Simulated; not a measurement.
# O8Ag6As2, revPBE: a self-consistent calculation at fixed positions

Program: an electronic-structure code (development build), plane waves with its own PAW datasets. The cell is a slab in vacuum. It was generated, and needn't be a real material.

## Input

Lengths are in Å, energies in eV and positions fractional. Keys for the starting density, mixing and convergence are left out.

```yaml
crystal:
  lattice:
    - [6.37914, 0.0, 0.0]
    - [0.058172, -6.085722, 0.0]
    - [0.0, 0.0, 18.555465]
  atoms:
    - { symbol: O, position: [0.340529, 0.351392, 0.050342] }
    - { symbol: O, position: [0.102094, 0.833971, 0.315897] }
    - { symbol: O, position: [0.642612, 0.652896, 0.048621] }
    - { symbol: O, position: [0.801459, 0.134122, 0.314266] }
    - { symbol: O, position: [0.622687, 0.342384, 0.150472] }
    - { symbol: O, position: [0.819123, 0.834217, 0.215633] }
    - { symbol: O, position: [0.32416, 0.633989, 0.150281] }
    - { symbol: O, position: [0.113697, 0.137988, 0.215029] }
    - { symbol: Ag, position: [0.213748, 0.485741, 0.267228] }
    - { symbol: Ag, position: [0.984371, 0.746185, 0.100257] }
    - { symbol: Ag, position: [0.707411, 0.485895, 0.267574] }
    - { symbol: Ag, position: [0.991403, 0.245005, 0.101978] }
    - { symbol: Ag, position: [0.499229, 0.992124, 0.013172] }
    - { symbol: Ag, position: [0.47047, 0.992306, 0.18215] }
    - { symbol: As, position: [0.95983, 0.987692, 0.265834] }
    - { symbol: As, position: [0.485789, 0.49594, 0.098446] }
kpoints:
  mp_grid: { grid: [3, 3, 1], shift: [0.0, 0.0, 0.0] }
magnetization:
  spin_polarized: false
scf:
  occupations: { method: fermi_dirac }
  lower_state_search: "off"
hamiltonian:
  pseudopotentials: { kind: paw }
  xc: revpbe
basis:
  ecutwfc: 420
```

## Result

- Free energy: -59833.9140 eV per cell, -3739.6196 eV per atom (its zero depends on the PAW datasets)
- Energy extrapolated to zero smearing: -59833.8755 eV per cell
- Valence electrons: 192
- k-points at the start of the run: 5
- Spin: not polarised

Electrons near each atom are the smooth valence density's integral over a sphere (radii in Å: O 0.95, Ag 1.40, As 1.40). The spheres may overlap, only waves up to 11 Å⁻¹ are summed, and the values aren't ionic charges.

| Atom | Electrons |
|---|---|
| O 1 | 5.88 |
| O 2 | 5.81 |
| O 3 | 5.74 |
| O 4 | 5.78 |
| O 5 | 5.85 |
| O 6 | 5.85 |
| O 7 | 5.80 |
| O 8 | 5.80 |
| Ag 9 | 17.78 |
| Ag 10 | 17.80 |
| Ag 11 | 17.79 |
| Ag 12 | 17.80 |
| Ag 13 | 17.76 |
| Ag 14 | 17.80 |
| As 15 | 18.09 |
| As 16 | 18.07 |

Long-wave Fourier components of the smooth valence density, as the integral over the cell of the density times exp(-iG·r), in electrons:

| h k l | d, Å | Re | Im |
|---|---|---|---|
| 0 0 1 | 18.555 | 79.1 | -137 |
| 0 0 2 | 9.278 | -40.7 | -68.1 |
| 1 0 0 | 6.379 | -0.97 | 3.30 |
| 0 0 3 | 6.185 | -0.15 | 0.87 |
| 0 1 0 | 6.086 | -0.11 | 0.17 |
| 1 0 1 | 6.032 | -16.4 | -14.9 |
| 1 0 -1 | 6.032 | -23.0 | 10.8 |
| 0 1 1 | 5.783 | 3.00 | 6.91 |
| 0 1 -1 | 5.783 | 4.51 | -5.28 |
| 1 0 2 | 5.256 | -28.5 | 6.35 |
| 1 0 -2 | 5.256 | -21.0 | -12.8 |
| 0 1 2 | 5.089 | 7.00 | 6.18 |
| 0 1 -2 | 5.089 | 7.20 | -2.67 |
| 0 0 4 | 4.639 | 17.9 | -39.1 |

This state isn't known to be the ground state.
